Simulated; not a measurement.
# Ge4Pd4Sm4, a composed functional: a self-consistent calculation at fixed positions

Program: an electronic-structure code (development build), plane waves with its own PAW datasets. The cell is a known structure type with other elements put in, at an estimated volume. It was generated, and needn't be a real material.

## Input

Lengths are in Å, energies in eV and positions fractional. Keys for the starting density, mixing and convergence are left out.

```yaml
crystal:
  lattice:
    - [6.989429, 0.0, 0.0]
    - [0.0, 4.423617, 0.0]
    - [0.0, 0.0, 7.581026]
  atoms:
    - { symbol: Ge, position: [0.301, 0.25, 0.41] }
    - { symbol: Ge, position: [0.199, 0.75, 0.91] }
    - { symbol: Ge, position: [0.801, 0.25, 0.09] }
    - { symbol: Ge, position: [0.699, 0.75, 0.59] }
    - { symbol: Pd, position: [0.199, 0.25, 0.09] }
    - { symbol: Pd, position: [0.301, 0.75, 0.59] }
    - { symbol: Pd, position: [0.699, 0.25, 0.41] }
    - { symbol: Pd, position: [0.801, 0.75, 0.91] }
    - { symbol: Sm, position: [0.0, 0.25, 0.7] }
    - { symbol: Sm, position: [0.5, 0.75, 0.2] }
    - { symbol: Sm, position: [0.5, 0.25, 0.8] }
    - { symbol: Sm, position: [0.0, 0.75, 0.3] }
kpoints:
  mp_grid: { grid: [3, 4, 3], shift: [0.0, 0.5, 0.0] }
magnetization:
  spin_polarized: false
scf:
  occupations: { method: gaussian, width: 0.0185 }
  lower_state_search: "off"
hamiltonian:
  pseudopotentials: { kind: paw }
  xc: { exchange: { pbe: 0.78, rpw86: 0.22 }, correlation: pbesol }
basis:
  ecutwfc: 420
```

## Result

- Free energy: -78268.7376 eV per cell, -6522.3948 eV per atom (its zero depends on the PAW datasets)
- Energy extrapolated to zero smearing: -78268.7267 eV per cell
- Valence electrons: 192
- k-points at the start of the run: 8
- Spin: not polarised

Electrons near each atom are the smooth valence density's integral over a sphere (radii in Å: Ge 1.40, Pd 1.40, Sm 1.40). The spheres may overlap, only waves up to 11 Å⁻¹ are summed, and the values aren't ionic charges.

| Atom | Electrons |
|---|---|
| Ge 1 | 13.15 |
| Ge 2 | 13.15 |
| Ge 3 | 13.15 |
| Ge 4 | 13.15 |
| Pd 5 | 17.44 |
| Pd 6 | 17.44 |
| Pd 7 | 17.44 |
| Pd 8 | 17.44 |
| Sm 9 | 13.80 |
| Sm 10 | 13.80 |
| Sm 11 | 13.80 |
| Sm 12 | 13.80 |

Long-wave Fourier components of the smooth valence density, as its integral over the cell times exp(-iG·r), in electrons:

| h k l | d, Å | Re | Im |
|---|---|---|---|
| 1 0 1 | 5.139 | 13.8 | 0.00 |
| 1 0 -1 | 5.139 | 13.8 | 0.00 |
| 0 1 1 | 3.821 | -12.5 | 0.00 |
| 0 1 -1 | 3.821 | 12.5 | 0.00 |
| 0 0 2 | 3.791 | 7.59 | 0.00 |
| 2 0 0 | 3.495 | -35.8 | 0.00 |
| 1 1 1 | 3.353 | -7.51 | 0.00 |
| 1 1 -1 | 3.353 | -7.51 | 0.00 |
| 1 -1 1 | 3.353 | 7.51 | 0.00 |
| 1 -1 -1 | 3.353 | 7.51 | 0.00 |
| 1 0 2 | 3.332 | -8.03 | 0.00 |
| 1 0 -2 | 3.332 | 8.03 | 0.00 |
| 2 0 1 | 3.174 | -2.71 | 0.00 |
| 2 0 -1 | 3.174 | 2.71 | 0.00 |

A later search on this cell and these settings reached a state 1.2 meV per atom lower, so the state above isn't the ground state.
